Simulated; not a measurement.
# HgSbF6, a composed functional: a self-consistent calculation at fixed positions

Program: an electronic-structure code (development build), plane waves with its own PAW datasets. The cell is a known structure type with other elements put in, at an estimated volume, with no exact symmetry. It was generated, and needn't be a real material.

## Input

Lengths are in Å, energies in eV and positions fractional. Keys for the starting density, mixing and convergence are left out.

```yaml
crystal:
  lattice:
    - [0.03448378, 6.08504175, 0.08710881]
    - [6.17989091, 0.03448378, -0.01462798]
    - [3.11834666, 2.99330874, -4.72750019]
  atoms:
    - { symbol: Hg, position: [0.99631, 0.000824, 0.002351] }
    - { symbol: Sb, position: [0.497772, 0.492546, 0.00633] }
    - { symbol: F, position: [0.238251, 0.249737, 0.000435] }
    - { symbol: F, position: [0.247685, 0.751537, 0.999726] }
    - { symbol: F, position: [0.765209, 0.766286, 0.998604] }
    - { symbol: F, position: [0.759865, 0.249019, 0.993265] }
    - { symbol: F, position: [0.217566, 0.217783, 0.566618] }
    - { symbol: F, position: [0.794396, 0.78453, 0.431615] }
kpoints:
  mp_grid: { grid: [4, 4, 4], shift: [0.0, 0.0, 0.0] }
magnetization:
  spin_polarized: false
scf:
  occupations: { method: tetrahedron }
  lower_state_search: "off"
hamiltonian:
  pseudopotentials: { kind: paw }
  xc: { exchange: slater, correlation: vwn5 }
basis:
  ecutwfc: 420
```

## Result

- Free energy: -24617.4032 eV per cell, -3077.1754 eV per atom (its zero depends on the PAW datasets)
- Valence electrons: 77
- k-points at the start of the run: 36
- Spin: not polarised

Electrons near each atom are the smooth valence density's integral over a sphere (radii in Å: Hg 1.40, Sb 1.40, F 0.96). The spheres may overlap, only waves up to 11 Å⁻¹ are summed, and the values aren't ionic charges.

| Atom | Electrons |
|---|---|
| Hg 1 | 18.77 |
| Sb 2 | 12.56 |
| F 3 | 6.63 |
| F 4 | 6.63 |
| F 5 | 6.64 |
| F 6 | 6.65 |
| F 7 | 6.60 |
| F 8 | 6.61 |

Long-wave Fourier components of the smooth valence density, as its integral over the cell times exp(-iG·r), in electrons:

| h k l | d, Å | Re | Im |
|---|---|---|---|
| 0 1 1 | 5.196 | 8.56 | -0.41 |
| 1 0 0 | 5.194 | 9.54 | 0.08 |
| 0 1 0 | 5.172 | 8.31 | -0.66 |
| 1 0 1 | 5.062 | 8.40 | 0.35 |
| 0 0 1 | 4.762 | 41.1 | -0.43 |
| 1 1 1 | 4.360 | 38.9 | 0.45 |
| 1 -1 0 | 4.311 | 38.6 | 0.47 |
| 1 1 0 | 3.243 | 12.1 | 1.66 |
| 1 -1 -1 | 3.234 | 12.0 | 1.91 |
| 1 1 2 | 3.189 | 11.7 | 0.84 |
| 1 -1 1 | 3.159 | 11.5 | 0.24 |
| 0 2 1 | 3.090 | 10.5 | 0.93 |
| 2 0 1 | 3.042 | 10.4 | 0.00 |
| 1 0 -1 | 2.848 | -1.56 | 0.25 |

This state isn't known to be the ground state.
